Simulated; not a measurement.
# Cl6NiAg, PBE with spin-orbit coupling: a self-consistent calculation at fixed positions

Program: an electronic-structure code (development build), plane waves with its own PAW datasets. The cell is a known structure type with other elements put in, at an estimated volume. It was generated, and needn't be a real material.

## Input

Lengths are in Å, energies in eV and positions fractional. Keys for the starting density, mixing and convergence are left out.

```yaml
crystal:
  lattice:
    - [6.43641377, 0.0, 0.0]
    - [-3.06882217, 5.65912938, 0.0]
    - [-0.15689386, -3.73839675, 6.00910334]
  atoms:
    - { symbol: Cl, position: [0.5802, 0.4397, 0.7236] }
    - { symbol: Cl, position: [0.4198, 0.5603, 0.2764] }
    - { symbol: Ni, position: [0.5, 0.0, 0.5], spin: 2, spin_axis: [-0.02216, -0.52811, 0.84889] }
    - { symbol: Cl, position: [0.2685, 0.8775, 0.7277] }
    - { symbol: Cl, position: [0.7315, 0.1225, 0.2723] }
    - { symbol: Cl, position: [0.8632, 0.1258, 0.7329] }
    - { symbol: Cl, position: [0.1368, 0.8742, 0.2671] }
    - { symbol: Ag, position: [0.0, 0.0, 0.0] }
kpoints:
  mp_grid: { grid: [4, 4, 3], shift: [0.5, 0.0, 0.5] }
magnetization:
  noncollinear: true
  spin_orbit: true
scf:
  occupations: { method: fermi_dirac }
hamiltonian:
  pseudopotentials: { kind: paw_fr }
  xc: pbe
basis:
  ecutwfc: 420
```

## Result

- Free energy: -19911.8456 eV per cell, -2488.9807 eV per atom (its zero depends on the PAW datasets)
- Energy extrapolated to zero smearing: -19911.7078 eV per cell
- Valence electrons: 79
- k-points at the start of the run: 24
- Spin: spinor wavefunctions, with every site's spin moment under 0.01 μB

Electrons near each atom are the smooth valence density's integral over a sphere (radii in Å: Cl 1.28, Ni 1.38, Ag 1.40). The spheres may overlap, only waves up to 11 Å⁻¹ are summed, and the values aren't ionic charges.

| Atom | Electrons |
|---|---|
| Cl 1 | 6.07 |
| Cl 2 | 6.07 |
| Ni 3 | 17.49 |
| Cl 4 | 6.06 |
| Cl 5 | 6.06 |
| Cl 6 | 6.07 |
| Cl 7 | 6.07 |
| Ag 8 | 17.73 |

Long-wave Fourier components of the smooth valence density, as its integral over the cell times exp(-iG·r), in electrons:

| h k l | d, Å | Re | Im |
|---|---|---|---|
| 0 0 1 | 6.009 | -4.51 | 0.00 |
| 0 1 -1 | 5.391 | -4.31 | 0.00 |
| 1 0 0 | 5.390 | -3.56 | 0.00 |
| 1 -1 0 | 5.304 | -2.22 | 0.00 |
| 0 1 0 | 4.805 | 36.6 | 0.00 |
| 1 0 -1 | 4.804 | 35.0 | 0.00 |
| 1 -1 1 | 4.691 | 35.4 | 0.00 |
| 0 1 -2 | 3.516 | 24.5 | 0.00 |
| 1 0 1 | 3.515 | 26.7 | 0.00 |
| 1 -1 -1 | 3.513 | 24.7 | 0.00 |
| 1 1 -1 | 3.293 | 18.0 | 0.00 |
| 1 -2 1 | 3.217 | 16.5 | 0.00 |
| 2 -1 0 | 3.217 | 15.5 | 0.00 |
| 0 1 1 | 3.049 | 1.84 | 0.00 |

This state isn't known to be the ground state.
